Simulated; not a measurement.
# B3O2, PBE: a self-consistent calculation at fixed positions

Program: an electronic-structure code (development build), plane waves with its own PAW datasets. The cell is a crystal's, with a point defect. It was generated, and needn't be a real material.

## Input

Lengths are in Å, energies in eV and positions fractional. Keys for the starting density, mixing and convergence are left out.

```yaml
crystal:
  lattice:
    - [1.433201, 2.193274, -3.11717]
    - [-1.291296, 2.178487, 0.048972]
    - [1.162415, 2.171219, 2.987051]
  atoms:
    - { symbol: B, position: [0.40253, 0.34635, 0.903692] }
    - { symbol: B, position: [0.945164, 0.333825, 0.43368] }
    - { symbol: B, position: [0.566803, 0.654226, 0.0781] }
    - { symbol: O, position: [0.979513, 0.039263, 0.992104] }
    - { symbol: O, position: [0.525613, 0.956976, 0.516717] }
kpoints:
  mp_grid: { grid: [5, 8, 5], shift: [0.0, 0.5, 0.5] }
magnetization:
  spin_polarized: false
scf:
  occupations: { method: fermi_dirac }
  lower_state_search: "off"
hamiltonian:
  pseudopotentials: { kind: paw }
  xc: pbe
basis:
  ecutwfc: 420
```

## Result

- Free energy: -1590.1370 eV per cell, -318.0274 eV per atom (its zero depends on the PAW datasets)
- Energy extrapolated to zero smearing: -1590.1071 eV per cell
- Valence electrons: 21
- k-points at the start of the run: 100
- Spin: not polarised

Electrons near each atom are the smooth valence density's integral over a sphere (radii in Å: B 1.15, O 0.95). The spheres may overlap, only waves up to 11 Å⁻¹ are summed, and the values aren't ionic charges.

| Atom | Electrons |
|---|---|
| B 1 | 3.39 |
| B 2 | 2.55 |
| B 3 | 3.84 |
| O 4 | 5.48 |
| O 5 | 5.50 |

Long-wave Fourier components of the smooth valence density, as its integral over the cell times exp(-iG·r), in electrons:

| h k l | d, Å | Re | Im |
|---|---|---|---|
| 1 0 0 | 3.736 | -1.60 | 1.77 |
| 0 0 1 | 3.462 | 1.57 | 0.15 |
| 1 0 -1 | 3.043 | 4.67 | 0.05 |
| 0 1 1 | 2.368 | -0.09 | -0.44 |
| 1 1 0 | 2.307 | 0.07 | -1.55 |
| 1 0 1 | 2.224 | 5.34 | -0.82 |
| 0 1 0 | 2.219 | 5.37 | -0.36 |
| 1 1 1 | 2.180 | 5.92 | 0.20 |
| 2 0 -1 | 1.904 | 0.76 | 1.03 |
| 2 0 0 | 1.868 | 5.82 | 0.19 |
| 1 -1 -1 | 1.858 | 5.62 | -0.20 |
| 1 0 -2 | 1.793 | -0.68 | -0.34 |
| 2 1 0 | 1.778 | 5.18 | -0.28 |
| 0 1 2 | 1.766 | 5.13 | -0.36 |

This state isn't known to be the ground state.
